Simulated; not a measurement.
# SnMnF6, a composed functional: a self-consistent calculation at fixed positions

Program: an electronic-structure code (development build), plane waves with its own PAW datasets. The cell is a slab in vacuum. It was generated, and needn't be a real material.

## Input

Lengths are in Å, energies in eV and positions fractional. Keys for the starting density, mixing and convergence are left out.

```yaml
crystal:
  lattice:
    - [7.803608, 0.0, 0.0]
    - [-0.141156, 5.466373, 0.0]
    - [0.0, 0.0, 19.58704582]
  atoms:
    - { symbol: Sn, position: [0.899847, 0.057502, 0.44531531] }
    - { symbol: Mn, position: [0.425864, 0.09856, 0.43396029] }
    - { symbol: F, position: [0.161186, 0.267269, 0.46045243] }
    - { symbol: F, position: [0.866724, 0.169633, 0.54931593] }
    - { symbol: F, position: [0.043212, 0.745832, 0.48023695] }
    - { symbol: F, position: [0.263435, 0.370702, 0.56603971] }
    - { symbol: F, position: [0.509947, 0.492392, 0.48239409] }
    - { symbol: F, position: [0.309816, 0.88759, 0.54614377] }
kpoints:
  mp_grid: { grid: [3, 4, 1], shift: [0.0, 0.5, 0.0] }
magnetization:
  spin_polarized: true
scf:
  occupations: { method: gaussian, width: 0.1112 }
hamiltonian:
  pseudopotentials: { kind: paw }
  xc: { exchange: r2scan, correlation: pbe }
efield:
  axis: 3
  dipole_correction: true
  amplitude: 0.041
basis:
  ecutwfc: 500
```

## Result

- Free energy: -14789.3109 eV per cell, -1848.6639 eV per atom (its zero depends on the PAW datasets)
- Energy extrapolated to zero smearing: -14789.3107 eV per cell
- Valence electrons: 71
- k-points at the start of the run: 6
- Spin: collinear
- Total spin moment of the cell: about 7.0 μB

Electrons near each atom are the smooth valence density's integral over a sphere (radii in Å: Sn 1.40, Mn 1.40, F 0.96). The spheres may overlap, only waves up to 11 Å⁻¹ are summed, and the values aren't ionic charges. The spin moments are the program's own, from other spheres that don't overlap.

| Atom | Electrons | Spin moment, μB |
|---|---|---|
| Sn 1 | 11.91 | 0.00 |
| Mn 2 | 13.26 | 4.46 |
| F 3 | 6.64 | 0.06 |
| F 4 | 6.63 | 0.00 |
| F 5 | 6.63 | 0.07 |
| F 6 | 6.29 | 0.95 |
| F 7 | 6.59 | -0.01 |
| F 8 | 6.32 | 0.86 |

Long-wave Fourier components of the smooth valence density, as its integral over the cell times exp(-iG·r), in electrons:

| h k l | d, Å | Re | Im |
|---|---|---|---|
| 0 0 1 | 19.587 | -66.8 | -6.67 |
| 0 0 2 | 9.793 | 55.2 | 12.0 |
| 1 0 0 | 7.801 | 2.98 | -13.7 |
| 1 0 1 | 7.247 | -1.78 | 13.9 |
| 1 0 -1 | 7.247 | -4.45 | 11.9 |
| 0 0 3 | 6.529 | -38.6 | -15.2 |
| 1 0 2 | 6.102 | 1.22 | -12.1 |
| 1 0 -2 | 6.102 | 5.73 | -8.82 |
| 0 1 0 | 5.466 | 16.8 | -18.0 |
| 0 1 1 | 5.265 | -17.8 | 10.3 |
| 0 1 -1 | 5.265 | -12.5 | 22.3 |
| 1 0 3 | 5.007 | -1.41 | 8.64 |
| 1 0 -3 | 5.007 | -6.43 | 5.15 |
| 0 0 4 | 4.897 | 20.1 | 16.1 |

This state isn't known to be the ground state.
